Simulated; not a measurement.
# O7Ca3Mn2, PBE: a self-consistent calculation at fixed positions

Program: an electronic-structure code (development build), plane waves with its own PAW datasets. The cell matches entry 1533328 of the Crystallography Open Database, at 1.028 times its volume per atom.

## Input

Lengths are in Å, energies in eV and positions fractional. Keys for the starting density, mixing and convergence are left out.

```yaml
crystal:
  lattice:
    - [0.0, 3.73039, 0.0]
    - [3.73039, 0.0, 0.0]
    - [1.865195, 1.865195, -9.83511]
  atoms:
    - { symbol: O, position: [0.0, 0.0, 0.0] }
    - { symbol: Ca, position: [0.3114, 0.3114, 0.3772] }
    - { symbol: Ca, position: [0.6886, 0.6886, 0.6228] }
    - { symbol: O, position: [0.5872, 0.0872, 0.8256] }
    - { symbol: O, position: [0.0872, 0.5872, 0.8256] }
    - { symbol: O, position: [0.4128, 0.9128, 0.1744] }
    - { symbol: O, position: [0.9128, 0.4128, 0.1744] }
    - { symbol: Mn, position: [0.0987, 0.0987, 0.8026] }
    - { symbol: Mn, position: [0.9013, 0.9013, 0.1974] }
    - { symbol: O, position: [0.1999, 0.1999, 0.6002] }
    - { symbol: O, position: [0.8001, 0.8001, 0.3998] }
    - { symbol: Ca, position: [0.5, 0.5, 0.0] }
kpoints:
  mp_grid: { grid: [5, 5, 2], shift: [0.0, 0.0, 0.0] }
magnetization:
  spin_polarized: false
scf:
  occupations: { method: fermi_dirac, width: 0.0503 }
  lower_state_search: "off"
hamiltonian:
  pseudopotentials: { kind: paw }
  xc: pbe
basis:
  ecutwfc: 420
```

## Result

- Free energy: -17228.6661 eV per cell, -1435.7222 eV per atom (its zero depends on the PAW datasets)
- Energy extrapolated to zero smearing: -17228.6007 eV per cell
- Valence electrons: 102
- k-points at the start of the run: 18
- Spin: not polarised

Electrons near each atom are the smooth valence density's integral over a sphere (radii in Å: O 0.95, Ca 1.40, Mn 1.40). The spheres may overlap, only waves up to 11 Å⁻¹ are summed, and the values aren't ionic charges.

| Atom | Electrons |
|---|---|
| O 1 | 5.68 |
| Ca 2 | 8.51 |
| Ca 3 | 8.51 |
| O 4 | 5.70 |
| O 5 | 5.70 |
| O 6 | 5.70 |
| O 7 | 5.70 |
| Mn 8 | 15.91 |
| Mn 9 | 15.91 |
| O 10 | 5.64 |
| O 11 | 5.64 |
| Ca 12 | 8.49 |

Long-wave Fourier components of the smooth valence density, as its integral over the cell times exp(-iG·r), in electrons:

| h k l | d, Å | Re | Im |
|---|---|---|---|
| 0 0 1 | 9.835 | 12.4 | 0.00 |
| 0 0 2 | 4.918 | -15.7 | 0.00 |
| 0 1 0 | 3.665 | 15.2 | 0.00 |
| 0 1 1 | 3.665 | 15.2 | 0.00 |
| 1 0 0 | 3.665 | 15.2 | 0.00 |
| 1 0 1 | 3.665 | 15.2 | 0.00 |
| 0 0 3 | 3.278 | -14.7 | 0.00 |
| 0 1 2 | 3.242 | -4.13 | 0.00 |
| 0 1 -1 | 3.242 | -4.13 | 0.00 |
| 1 0 2 | 3.242 | -4.13 | 0.00 |
| 1 0 -1 | 3.242 | -4.13 | 0.00 |
| 0 1 3 | 2.707 | -21.3 | 0.00 |
| 0 1 -2 | 2.707 | -21.3 | 0.00 |
| 1 0 3 | 2.707 | -21.3 | 0.00 |

This state isn't known to be the ground state.
